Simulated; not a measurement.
# SrHGeGa, r2SCAN: a self-consistent calculation at fixed positions

Program: an electronic-structure code (development build), plane waves with its own PAW datasets. The cell matches entry 4124013 of the Crystallography Open Database, at 1.042 times its volume per atom.

## Input

Lengths are in Å, energies in eV and positions fractional. Keys for the starting density, mixing and convergence are left out.

```yaml
crystal:
  lattice:
    - [4.27968, 0.0, 0.0]
    - [-2.13984, 3.706316, 0.0]
    - [0.0, 0.0, 5.036867]
  atoms:
    - { symbol: Sr, position: [0.0, 0.0, 0.0] }
    - { symbol: H, position: [0.6667, 0.3333, 0.9056] }
    - { symbol: Ge, position: [0.3333, 0.6667, 0.4402] }
    - { symbol: Ga, position: [0.6667, 0.3333, 0.5585] }
kpoints:
  mp_grid: { grid: [5, 5, 4], shift: [0.0, 0.0, 0.0] }
magnetization:
  spin_polarized: false
scf:
  occupations: { method: tetrahedron }
  lower_state_search: "off"
hamiltonian:
  pseudopotentials: { kind: paw }
  xc: r2scan
basis:
  ecutwfc: 500
```

## Result

- Free energy: -11666.5282 eV per cell, -2916.6320 eV per atom (its zero depends on the PAW datasets)
- Valence electrons: 38
- k-points at the start of the run: 33
- Spin: not polarised

Electrons near each atom are the smooth valence density's integral over a sphere (radii in Å: Sr 1.40, H 0.66, Ge 1.40, Ga 1.40). The spheres may overlap, only waves up to 11 Å⁻¹ are summed, and the values aren't ionic charges.

| Atom | Electrons |
|---|---|
| Sr 1 | 8.04 |
| H 2 | 0.68 |
| Ge 3 | 13.09 |
| Ga 4 | 12.22 |

Long-wave Fourier components of the smooth valence density, as its integral over the cell times exp(-iG·r), in electrons:

| h k l | d, Å | Re | Im |
|---|---|---|---|
| 0 0 1 | 5.037 | -13.8 | 0.06 |
| 1 0 0 | 3.706 | -5.21 | -0.01 |
| 0 1 0 | 3.706 | -5.21 | 0.01 |
| 1 -1 0 | 3.706 | -5.22 | 0.01 |
| 0 1 1 | 2.985 | 19.3 | -1.03 |
| 0 1 -1 | 2.985 | 6.71 | -0.95 |
| 1 0 1 | 2.985 | 6.71 | 0.95 |
| 1 0 -1 | 2.985 | 19.3 | 1.03 |
| 1 -1 1 | 2.985 | 19.3 | -1.03 |
| 1 -1 -1 | 2.985 | 6.72 | -0.95 |
| 0 0 2 | 2.518 | 16.2 | 0.97 |
| 1 1 0 | 2.140 | 18.2 | 0.00 |
| 1 -2 0 | 2.140 | 18.2 | 0.00 |
| 2 -1 0 | 2.140 | 18.2 | 0.00 |

This state isn't known to be the ground state.
